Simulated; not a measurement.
# SrFe2As2, r2SCAN: a self-consistent calculation at fixed positions

Program: an electronic-structure code (development build), plane waves with its own PAW datasets. The cell is a slab in vacuum. It was generated, and needn't be a real material.

## Input

Lengths are in Å, energies in eV and positions fractional. Keys for the starting density, mixing and convergence are left out.

```yaml
crystal:
  lattice:
    - [3.813534, 0.0, 0.0]
    - [-0.024581, 3.844052, 0.0]
    - [0.0, 0.0, 21.52851196]
  atoms:
    - { symbol: Sr, position: [0.837717, 0.155521, 0.47133453] }
    - { symbol: Fe, position: [0.33614, 0.148242, 0.6051476] }
    - { symbol: Fe, position: [0.814765, 0.665056, 0.60517476] }
    - { symbol: As, position: [0.343969, 0.641137, 0.39482525] }
    - { symbol: As, position: [0.332038, 0.706845, 0.54779739] }
kpoints:
  mp_grid: { grid: [5, 5, 1], shift: [0.5, 0.0, 0.0] }
magnetization:
  spin_polarized: false
scf:
  occupations: { method: fermi_dirac }
  lower_state_search: "off"
hamiltonian:
  pseudopotentials: { kind: paw }
  xc: r2scan
efield:
  axis: 3
  dipole_correction: true
  amplitude: -0.286
basis:
  ecutwfc: 500
```

## Result

- Free energy: -22251.6810 eV per cell, -4450.3362 eV per atom (its zero depends on the PAW datasets)
- Energy extrapolated to zero smearing: -22251.5221 eV per cell
- Valence electrons: 72
- k-points at the start of the run: 13
- Spin: not polarised

Electrons near each atom are the smooth valence density's integral over a sphere (radii in Å: Sr 1.40, Fe 1.40, As 1.40). The spheres may overlap, only waves up to 11 Å⁻¹ are summed, and the values aren't ionic charges.

| Atom | Electrons |
|---|---|
| Sr 1 | 8.10 |
| Fe 2 | 15.76 |
| Fe 3 | 15.68 |
| As 4 | 13.74 |
| As 5 | 14.71 |

Long-wave Fourier components of the smooth valence density, as its integral over the cell times exp(-iG·r), in electrons:

| h k l | d, Å | Re | Im |
|---|---|---|---|
| 0 0 1 | 21.529 | -60.6 | 13.0 |
| 0 0 2 | 10.764 | 31.8 | -21.0 |
| 0 0 3 | 7.176 | 1.70 | 21.3 |
| 0 0 4 | 5.382 | -26.1 | -14.7 |
| 0 0 5 | 4.306 | 33.7 | 4.79 |
| 0 1 0 | 3.844 | -5.81 | 15.9 |
| 1 0 0 | 3.813 | -10.5 | -13.7 |
| 0 1 1 | 3.784 | 5.27 | -9.70 |
| 0 1 -1 | 3.784 | 3.64 | -17.0 |
| 1 0 1 | 3.755 | 6.12 | 12.2 |
| 1 0 -1 | 3.755 | 11.1 | 10.7 |
| 0 1 2 | 3.620 | -0.93 | 1.73 |
| 0 1 -2 | 3.620 | -1.11 | 12.0 |
| 1 0 2 | 3.595 | -1.13 | -6.14 |

This state isn't known to be the ground state.
